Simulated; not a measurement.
# Co2F4, PBE: a self-consistent calculation at fixed positions

Program: an electronic-structure code (development build), plane waves with its own PAW datasets. The cell is strained, with displaced atoms. It was generated, and needn't be a real material.

## Input

Lengths are in Å, energies in eV and positions fractional. Keys for the starting density, mixing and convergence are left out.

```yaml
crystal:
  lattice:
    - [4.708153, -0.059238, -0.08576]
    - [-0.059238, 4.570394, 0.041272]
    - [-0.058067, 0.027944, 3.180235]
  atoms:
    - { symbol: Co, position: [0.99205, 0.002523, 0.98738] }
    - { symbol: Co, position: [0.485744, 0.521163, 0.503898] }
    - { symbol: F, position: [0.308627, 0.296798, 0.034919] }
    - { symbol: F, position: [0.177142, 0.784154, 0.502903] }
    - { symbol: F, position: [0.690215, 0.713473, 0.016934] }
    - { symbol: F, position: [0.790207, 0.207591, 0.450473] }
kpoints:
  mp_grid: { grid: [4, 4, 6], shift: [0.5, 0.0, 0.5] }
magnetization:
  spin_polarized: false
scf:
  occupations: { method: fermi_dirac }
  lower_state_search: "off"
hamiltonian:
  pseudopotentials: { kind: paw }
  xc: pbe
basis:
  ecutwfc: 420
```

## Result

- Free energy: -13482.8931 eV per cell, -2247.1488 eV per atom (its zero depends on the PAW datasets)
- Energy extrapolated to zero smearing: -13482.7800 eV per cell
- Valence electrons: 62
- k-points at the start of the run: 48
- Spin: not polarised

Electrons near each atom are the smooth valence density's integral over a sphere (radii in Å: Co 1.39, F 0.96). The spheres may overlap, only waves up to 11 Å⁻¹ are summed, and the values aren't ionic charges.

| Atom | Electrons |
|---|---|
| Co 1 | 16.63 |
| Co 2 | 16.68 |
| F 3 | 6.70 |
| F 4 | 6.70 |
| F 5 | 6.71 |
| F 6 | 6.67 |

Long-wave Fourier components of the smooth valence density, as the integral over the cell of the density times exp(-iG·r), in electrons:

| h k l | d, Å | Re | Im |
|---|---|---|---|
| 1 0 0 | 4.705 | -0.18 | -0.13 |
| 0 1 0 | 4.569 | -0.13 | 1.85 |
| 1 -1 0 | 3.319 | 27.6 | 3.43 |
| 1 1 0 | 3.237 | 27.8 | 1.58 |
| 0 0 1 | 3.178 | 0.06 | -2.11 |
| 1 0 -1 | 2.679 | 15.3 | 0.69 |
| 0 1 1 | 2.630 | 16.2 | -1.16 |
| 1 0 1 | 2.591 | 17.1 | 2.44 |
| 0 1 -1 | 2.588 | 20.2 | -2.52 |
| 2 0 0 | 2.352 | 7.92 | 1.56 |
| 1 -1 -1 | 2.340 | 16.0 | -1.47 |
| 0 2 0 | 2.284 | 5.23 | -3.06 |
| 1 1 -1 | 2.283 | -16.1 | -1.14 |
| 1 1 1 | 2.254 | -15.4 | 0.82 |

This state isn't known to be the ground state. Spin polarisation was switched off, and a magnetic state may lie much lower.
